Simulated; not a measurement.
# Cl2, a composed functional: a self-consistent calculation at fixed positions

Program: an electronic-structure code (development build), plane waves with its own PAW datasets. The system is an isolated atom, molecule or cluster in a periodic box.

## Input

Lengths are in Å, energies in eV and positions fractional. Keys for the starting density, mixing and convergence are left out.

```yaml
crystal:
  lattice:
    - [13.929116, 0.0, 0.0]
    - [0.0, 11.205634, 0.0]
    - [0.0, 0.0, 10.027667]
  atoms:
    - { symbol: Cl, position: [0.890451, 0.999231, 0.41951] }
    - { symbol: Cl, position: [0.053139, 0.110252, 0.313207] }
kpoints:
  mp_grid: { grid: [1, 1, 1], shift: [0.0, 0.0, 0.0] }
magnetization:
  spin_polarized: false
scf:
  occupations: { method: fermi_dirac }
  lower_state_search: "off"
hamiltonian:
  pseudopotentials: { kind: paw }
  xc: { exchange: r2scan, correlation: pbesol }
basis:
  ecutwfc: 500
```

## Result

- Free energy: -2170.6864 eV per cell, -1085.3432 eV per atom (its zero depends on the PAW datasets)
- Energy extrapolated to zero smearing: -2170.6437 eV per cell
- Valence electrons: 14
- k-points at the start of the run: 1
- Spin: not polarised

Electrons near each atom are the smooth valence density's integral over a sphere (radii in Å: Cl 1.28). The spheres may overlap, only waves up to 11 Å⁻¹ are summed, and the values aren't ionic charges.

| Atom | Electrons |
|---|---|
| Cl 1 | 5.84 |
| Cl 2 | 5.84 |

Long-wave Fourier components of the smooth valence density, as its integral over the cell times exp(-iG·r), in electrons:

| h k l | d, Å | Re | Im |
|---|---|---|---|
| 1 0 0 | 13.929 | 11.6 | 2.09 |
| 0 1 0 | 11.206 | 11.7 | -4.20 |
| 0 0 1 | 10.028 | -8.25 | -9.20 |
| 1 1 0 | 8.731 | 8.35 | -1.40 |
| 1 -1 0 | 8.731 | 10.9 | 6.27 |
| 1 0 1 | 8.138 | -6.52 | -10.5 |
| 1 0 -1 | 8.138 | -6.69 | 5.22 |
| 0 1 1 | 7.473 | -10.9 | -5.87 |
| 0 1 -1 | 7.473 | -3.65 | 8.96 |
| 2 0 0 | 6.965 | 6.06 | 2.24 |
| 1 1 1 | 6.585 | -8.10 | -6.45 |
| 1 1 -1 | 6.585 | -2.43 | 3.84 |
| 1 -1 1 | 6.585 | -2.45 | -11.5 |
| 1 -1 -1 | 6.585 | -10.0 | 3.30 |

This state isn't known to be the ground state.
